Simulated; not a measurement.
# O6, LDA: a self-consistent calculation at fixed positions

Program: an electronic-structure code (development build), plane waves with its own PAW datasets. The cell matches entry 1537396 of the Crystallography Open Database, at 1.012 times its volume per atom.

## Input

Lengths are in Å, energies in eV and positions fractional. Keys for the starting density, mixing and convergence are left out.

```yaml
crystal:
  lattice:
    - [-4.9493746, 4.9493746, 4.9493746]
    - [4.9493746, -4.9493746, 4.9493746]
    - [4.9493746, 4.9493746, -4.9493746]
  atoms:
    - { symbol: O, position: [0.25, 0.625, 0.375] }
    - { symbol: O, position: [0.375, 0.25, 0.625] }
    - { symbol: O, position: [0.75, 0.875, 0.125] }
    - { symbol: O, position: [0.125, 0.75, 0.875] }
    - { symbol: O, position: [0.625, 0.375, 0.25] }
    - { symbol: O, position: [0.875, 0.125, 0.75] }
kpoints:
  mp_grid: { grid: [3, 3, 3], shift: [0.0, 0.0, 0.0] }
magnetization:
  spin_polarized: false
scf:
  occupations: { method: gaussian, width: 0.1625 }
  lower_state_search: "off"
hamiltonian:
  pseudopotentials: { kind: paw }
  xc: lda
basis:
  ecutwfc: 420
```

## Result

- Free energy: -3283.4037 eV per cell, -547.2340 eV per atom (its zero depends on the PAW datasets)
- Energy extrapolated to zero smearing: -3282.6806 eV per cell
- Valence electrons: 36
- k-points at the start of the run: 4
- Spin: not polarised

Electrons near each atom are the smooth valence density's integral over a sphere (radii in Å: O 0.95). The spheres may overlap, only waves up to 11 Å⁻¹ are summed, and the values aren't ionic charges.

| Atom | Electrons |
|---|---|
| O 1 | 4.99 |
| O 2 | 4.99 |
| O 3 | 4.99 |
| O 4 | 4.99 |
| O 5 | 4.99 |
| O 6 | 4.99 |

Long-wave Fourier components of the smooth valence density, as its integral over the cell times exp(-iG·r), in electrons:

| h k l | d, Å | Re | Im |
|---|---|---|---|
| 2 -1 -1 | 4.041 | -9.73 | 13.8 |
| 0 1 1 | 4.041 | 9.73 | 13.8 |
| 0 1 -2 | 4.041 | 9.73 | 13.8 |
| 0 2 -1 | 4.041 | -9.73 | 13.8 |
| 1 0 1 | 4.041 | 9.73 | 13.8 |
| 1 0 -2 | 4.041 | -9.73 | -13.8 |
| 1 1 0 | 4.041 | 9.73 | 13.8 |
| 1 1 -2 | 4.041 | -9.73 | -13.8 |
| 1 -2 0 | 4.041 | 9.73 | 13.8 |
| 1 -2 1 | 4.041 | -9.73 | -13.8 |
| 2 0 -1 | 4.041 | 9.73 | -13.8 |
| 2 -1 0 | 4.041 | -9.73 | 13.8 |
| 0 0 2 | 3.500 | -9.11 | 0.00 |
| 0 2 0 | 3.500 | -9.11 | 0.00 |

This state isn't known to be the ground state.
